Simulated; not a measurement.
# NiO3Bi, PBE +U: a self-consistent calculation at fixed positions

Program: an electronic-structure code (development build), plane waves with its own PAW datasets. The cell is a known structure type with other elements put in, at an estimated volume. It was generated, and needn't be a real material.

## Input

Lengths are in Å, energies in eV and positions fractional. Keys for the starting density, mixing and convergence are left out.

```yaml
crystal:
  lattice:
    - [3.83810487, 0.0, 0.0]
    - [0.0, 3.83810487, 0.0]
    - [0.0, 0.0, 3.83810487]
  atoms:
    - { symbol: Ni, position: [0.0, 0.0, 0.0], spin: 3.0 }
    - { symbol: O, position: [0.5, 0.0, 0.0] }
    - { symbol: O, position: [0.0, 0.5, 0.0] }
    - { symbol: O, position: [0.0, 0.0, 0.5] }
    - { symbol: Bi, position: [0.5, 0.5, 0.5] }
kpoints:
  mp_grid: { grid: [5, 5, 5], shift: [0.5, 0.5, 0.5] }
magnetization:
  spin_polarized: true
scf:
  occupations: { method: fermi_dirac, width: 0.0328 }
hamiltonian:
  pseudopotentials: { kind: paw }
  xc: pbe
  hubbard:
    projectors: all-electron-ortho-atomic
    sites: [{ species: Ni, l: d, u_eff: 6.52 }]
basis:
  ecutwfc: 420
```

## Result

- Free energy: -19932.8201 eV per cell, -3986.5640 eV per atom (its zero depends on the PAW datasets)
- Energy extrapolated to zero smearing: -19932.8182 eV per cell
- Valence electrons: 51
- k-points at the start of the run: 10
- Spin: collinear
- Total spin moment of the cell: about 1.0 μB

Electrons near each atom are the smooth valence density's integral over a sphere (radii in Å: Ni 1.38, O 0.95, Bi 1.40). The spheres may overlap, only waves up to 11 Å⁻¹ are summed, and the values aren't ionic charges. The spin moments are the program's own, from other spheres that don't overlap.

| Atom | Electrons | Spin moment, μB |
|---|---|---|
| Ni 1 | 18.66 | 1.29 |
| O 2 | 5.64 | -0.11 |
| O 3 | 5.64 | -0.11 |
| O 4 | 5.64 | -0.11 |
| Bi 5 | 12.33 | 0.00 |

Eigenvalues of the Hubbard occupation matrices (spin up; spin down):

- Ni 1 3d: 0.88 0.88 1.00 1.00 1.00; 0.21 0.21 1.00 1.00 1.00

Long-wave Fourier components of the smooth valence density, as the integral over the cell of the density times exp(-iG·r), in electrons:

| h k l | d, Å | Re | Im |
|---|---|---|---|
| 0 0 1 | 3.838 | 10.2 | 0.00 |
| 0 1 0 | 3.838 | 10.2 | 0.00 |
| 1 0 0 | 3.838 | 10.2 | 0.00 |
| 0 1 1 | 2.714 | 15.5 | 0.00 |
| 0 1 -1 | 2.714 | 15.5 | 0.00 |
| 1 0 1 | 2.714 | 15.5 | 0.00 |
| 1 0 -1 | 2.714 | 15.5 | 0.00 |
| 1 1 0 | 2.714 | 15.5 | 0.00 |
| 1 -1 0 | 2.714 | 15.5 | 0.00 |
| 1 1 1 | 2.216 | -4.31 | 0.00 |
| 1 1 -1 | 2.216 | -4.31 | 0.00 |
| 1 -1 1 | 2.216 | -4.31 | 0.00 |
| 1 -1 -1 | 2.216 | -4.31 | 0.00 |
| 0 0 2 | 1.919 | 22.6 | 0.00 |

This state isn't known to be the ground state.
